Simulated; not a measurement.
# Ba2Ti2F6, PBE: a self-consistent calculation at fixed positions

Program: an electronic-structure code (development build), plane waves with its own PAW datasets. The cell is a known structure type with other elements put in, at an estimated volume. It was generated, and needn't be a real material.

## Input

Lengths are in Å, energies in eV and positions fractional. Keys for the starting density, mixing and convergence are left out.

```yaml
crystal:
  lattice:
    - [8.21682937, 0.0, 0.0]
    - [0.0, 4.10841468, 0.0]
    - [0.0, 0.0, 4.10841468]
  atoms:
    - { symbol: Ba, position: [0.25, 0.5, 0.5] }
    - { symbol: Ba, position: [0.75, 0.5, 0.5] }
    - { symbol: Ti, position: [0.0, 0.0, 0.0] }
    - { symbol: Ti, position: [0.5, 0.0, 0.0] }
    - { symbol: F, position: [0.25, 0.0, 0.0] }
    - { symbol: F, position: [0.75, 0.0, 0.0] }
    - { symbol: F, position: [0.0, 0.5, 0.0] }
    - { symbol: F, position: [0.5, 0.5, 0.0] }
    - { symbol: F, position: [0.0, 0.0, 0.5] }
    - { symbol: F, position: [0.5, 0.0, 0.5] }
kpoints:
  mp_grid: { grid: [3, 5, 5], shift: [0.5, 0.5, 0.5] }
magnetization:
  spin_polarized: false
scf:
  occupations: { method: fermi_dirac }
hamiltonian:
  pseudopotentials: { kind: paw }
  xc: pbe
total_charge: -1
basis:
  ecutwfc: 420
```

## Result

- Free energy: -21741.6045 eV per cell, -2174.1604 eV per atom (its zero depends on the PAW datasets)
- Energy extrapolated to zero smearing: -21741.3674 eV per cell
- Valence electrons: 87
- k-points at the start of the run: 12
- Spin: not polarised

Electrons near each atom are the smooth valence density's integral over a sphere (radii in Å: Ba 1.40, Ti 1.40, F 0.96). The spheres may overlap, only waves up to 11 Å⁻¹ are summed, and the values aren't ionic charges.

| Atom | Electrons |
|---|---|
| Ba 1 | 7.57 |
| Ba 2 | 7.57 |
| Ti 3 | 11.64 |
| Ti 4 | 11.64 |
| F 5 | 6.77 |
| F 6 | 6.77 |
| F 7 | 6.77 |
| F 8 | 6.77 |
| F 9 | 6.77 |
| F 10 | 6.77 |

Long-wave Fourier components of the smooth valence density, as its integral over the cell times exp(-iG·r), in electrons:

| h k l | d, Å | Re | Im |
|---|---|---|---|
| 2 0 0 | 4.108 | 19.5 | 0.00 |
| 0 0 1 | 4.108 | 19.5 | 0.00 |
| 0 1 0 | 4.108 | 19.5 | 0.00 |
| 2 0 1 | 2.905 | 10.3 | 0.00 |
| 2 0 -1 | 2.905 | 10.3 | 0.00 |
| 2 1 0 | 2.905 | 10.3 | 0.00 |
| 2 -1 0 | 2.905 | 10.3 | 0.00 |
| 0 1 1 | 2.905 | 10.3 | 0.00 |
| 0 1 -1 | 2.905 | 10.3 | 0.00 |
| 2 1 1 | 2.372 | -19.8 | 0.00 |
| 2 1 -1 | 2.372 | -19.8 | 0.00 |
| 2 -1 1 | 2.372 | -19.8 | 0.00 |
| 2 -1 -1 | 2.372 | -19.8 | 0.00 |
| 4 0 0 | 2.054 | 37.0 | 0.00 |

This state isn't known to be the ground state.
